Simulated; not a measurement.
# Ni2TbP2, PBE: a self-consistent calculation at fixed positions

Program: an electronic-structure code (development build), plane waves with its own PAW datasets. The cell matches entry 1539029 of the Crystallography Open Database, at 0.984 times its volume per atom.

## Input

Lengths are in Å, energies in eV and positions fractional. Keys for the starting density, mixing and convergence are left out.

```yaml
crystal:
  lattice:
    - [0.0, 3.848475, 0.0]
    - [3.848475, 0.0, 0.0]
    - [1.924238, 1.924238, -4.655309]
  atoms:
    - { symbol: Ni, position: [0.75, 0.25, 0.5] }
    - { symbol: Ni, position: [0.25, 0.75, 0.5] }
    - { symbol: Tb, position: [0.0, 0.0, 0.0] }
    - { symbol: P, position: [0.376, 0.376, 0.248] }
    - { symbol: P, position: [0.624, 0.624, 0.752] }
kpoints:
  mp_grid: { grid: [5, 5, 4], shift: [0.5, 0.5, 0.5] }
magnetization:
  spin_polarized: false
scf:
  occupations: { method: fermi_dirac }
  lower_state_search: "off"
hamiltonian:
  pseudopotentials: { kind: paw }
  xc: pbe
basis:
  ecutwfc: 420
```

## Result

- Free energy: -23134.6498 eV per cell, -4626.9300 eV per atom (its zero depends on the PAW datasets)
- Energy extrapolated to zero smearing: -23134.2480 eV per cell
- Valence electrons: 65
- k-points at the start of the run: 30
- Spin: not polarised

Electrons near each atom are the smooth valence density's integral over a sphere (radii in Å: Ni 1.38, Tb 1.40, P 1.39). The spheres may overlap, only waves up to 11 Å⁻¹ are summed, and the values aren't ionic charges.

| Atom | Electrons |
|---|---|
| Ni 1 | 18.27 |
| Ni 2 | 18.27 |
| Tb 3 | 17.06 |
| P 4 | 5.09 |
| P 5 | 5.09 |

Long-wave Fourier components of the smooth valence density, as its integral over the cell times exp(-iG·r), in electrons:

| h k l | d, Å | Re | Im |
|---|---|---|---|
| 0 0 1 | 4.655 | -16.6 | 0.00 |
| 0 1 0 | 3.557 | 9.70 | 0.00 |
| 0 1 1 | 3.557 | 9.70 | 0.00 |
| 1 0 1 | 3.557 | 9.70 | 0.00 |
| 1 0 0 | 3.557 | 9.70 | 0.00 |
| 1 1 1 | 2.721 | -12.5 | 0.00 |
| 1 -1 0 | 2.721 | -12.5 | 0.00 |
| 0 1 -1 | 2.416 | 10.9 | 0.00 |
| 0 1 2 | 2.416 | 10.9 | 0.00 |
| 1 0 2 | 2.416 | 10.9 | 0.00 |
| 1 0 -1 | 2.416 | 10.9 | 0.00 |
| 1 1 0 | 2.349 | 33.0 | 0.00 |
| 1 -1 1 | 2.349 | 33.0 | 0.00 |
| 1 -1 -1 | 2.349 | 33.0 | 0.00 |

This state isn't known to be the ground state.
